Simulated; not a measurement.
# Pb2SrAl2, PBE: a self-consistent calculation at fixed positions

Program: an electronic-structure code (development build), plane waves with its own PAW datasets. The cell is strained, with displaced atoms. It was generated, and needn't be a real material.

## Input

Lengths are in Å, energies in eV and positions fractional. Keys for the starting density, mixing and convergence are left out.

```yaml
crystal:
  lattice:
    - [0.067861, 4.559819, -0.022065]
    - [4.650679, 0.067861, -0.068613]
    - [2.445344, 2.34152, -5.738211]
  atoms:
    - { symbol: Pb, position: [0.337571, 0.372809, 0.242601] }
    - { symbol: Pb, position: [0.579307, 0.624879, 0.789831] }
    - { symbol: Sr, position: [0.959479, 0.005825, 0.052604] }
    - { symbol: Al, position: [0.742591, 0.274284, 0.480158] }
    - { symbol: Al, position: [0.301052, 0.717971, 0.524445] }
kpoints:
  mp_grid: { grid: [4, 4, 3], shift: [0.5, 0.0, 0.5] }
magnetization:
  spin_polarized: false
scf:
  occupations: { method: fermi_dirac }
  lower_state_search: "off"
hamiltonian:
  pseudopotentials: { kind: paw }
  xc: pbe
basis:
  ecutwfc: 420
```

## Result

- Free energy: -28430.2065 eV per cell, -5686.0413 eV per atom (its zero depends on the PAW datasets)
- Energy extrapolated to zero smearing: -28430.1703 eV per cell
- Valence electrons: 44
- k-points at the start of the run: 24
- Spin: not polarised

Electrons near each atom are the smooth valence density's integral over a sphere (radii in Å: Pb 1.40, Sr 1.40, Al 1.40). The spheres may overlap, only waves up to 11 Å⁻¹ are summed, and the values aren't ionic charges.

| Atom | Electrons |
|---|---|
| Pb 1 | 12.44 |
| Pb 2 | 12.40 |
| Sr 3 | 8.09 |
| Al 4 | 2.11 |
| Al 5 | 2.14 |

Long-wave Fourier components of the smooth valence density, as its integral over the cell times exp(-iG·r), in electrons:

| h k l | d, Å | Re | Im |
|---|---|---|---|
| 0 0 1 | 5.691 | 6.77 | -2.79 |
| 0 1 1 | 4.348 | -10.1 | -0.84 |
| 0 1 0 | 4.259 | -8.13 | -0.33 |
| 1 0 1 | 4.245 | -8.28 | -3.12 |
| 1 0 0 | 4.218 | -8.26 | -2.02 |
| 1 1 1 | 3.303 | 19.8 | 2.33 |
| 1 -1 0 | 3.208 | 19.1 | 5.67 |
| 0 1 2 | 2.983 | 10.4 | -4.30 |
| 1 0 2 | 2.929 | 10.9 | -1.25 |
| 1 0 -1 | 2.903 | 11.5 | 5.35 |
| 0 1 -1 | 2.897 | 13.1 | 2.22 |
| 1 1 2 | 2.892 | 8.68 | -1.77 |
| 0 0 2 | 2.845 | -9.29 | 0.13 |
| 1 1 0 | 2.823 | 5.08 | 0.88 |

This state isn't known to be the ground state.
